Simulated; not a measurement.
# GaO2Cu, B3LYP: a self-consistent calculation at fixed positions

Program: an electronic-structure code (development build), plane waves with its own PAW datasets. The cell matches entry 1537363 of the Crystallography Open Database, at 1.019 times its volume per atom.

## Input

Lengths are in Å, energies in eV and positions fractional. Keys for the starting density, mixing and convergence are left out.

```yaml
crystal:
  lattice:
    - [0.773201, -1.372206, -2.608327]
    - [0.0, 1.575052, -2.608327]
    - [5.230542, 1.372206, 2.608327]
  atoms:
    - { symbol: Ga, position: [0.5, 0.5, 0.5] }
    - { symbol: O, position: [0.11, 0.11, 0.33] }
    - { symbol: O, position: [0.89, 0.89, 0.67] }
    - { symbol: Cu, position: [0.0, 0.0, 0.0], spin: 1.0 }
kpoints:
  mp_grid: { grid: [4, 4, 2], shift: [0, 0, 0] }
magnetization:
  spin_polarized: true
scf:
  occupations: { method: gaussian, width: 0.0894 }
hamiltonian:
  pseudopotentials: { kind: paw }
  xc: b3lyp
basis:
  ecutwfc: 420
```

## Result

The hybrid ran on the mesh above. Its free energy and density were then corrected to a 7×7×3 mesh, by adding the change that a BLYP run showed between the two meshes.

- Free energy: -11563.4321 eV per cell, -2890.8580 eV per atom (its zero depends on the PAW datasets)
- Valence electrons: 44
- k-points at the start of the run: 14
- Spin: collinear, with every site's spin moment under 0.01 μB

Electrons near each atom are the smooth valence density's integral over a sphere (radii in Å: Ga 1.40, O 0.95, Cu 1.40). The spheres may overlap, only waves up to 11 Å⁻¹ are summed, and the values aren't ionic charges.

| Atom | Electrons |
|---|---|
| Ga 1 | 12.67 |
| O 2 | 5.79 |
| O 3 | 5.79 |
| Cu 4 | 18.74 |

Long-wave Fourier components of the smooth valence density, as its integral over the cell times exp(-iG·r), in electrons:

| h k l | d, Å | Re | Im |
|---|---|---|---|
| 0 0 1 | 5.740 | 0.68 | 0.00 |
| 0 0 2 | 2.870 | 18.4 | 0.00 |
| 0 1 0 | 2.608 | 11.6 | 0.00 |
| 1 0 0 | 2.608 | 11.6 | 0.00 |
| 1 1 -1 | 2.608 | 11.6 | 0.00 |
| 0 1 -1 | 2.523 | 23.0 | 0.00 |
| 1 0 -1 | 2.523 | 23.0 | 0.00 |
| 1 1 0 | 2.523 | 23.0 | 0.00 |
| 1 0 1 | 2.250 | 13.5 | 0.00 |
| 1 1 -2 | 2.250 | 13.5 | 0.00 |
| 0 1 1 | 2.250 | 13.5 | 0.00 |
| 0 1 -2 | 2.095 | -1.55 | 0.00 |
| 1 0 -2 | 2.095 | -1.55 | 0.00 |
| 1 1 1 | 2.095 | -1.55 | 0.00 |

This state isn't known to be the ground state.
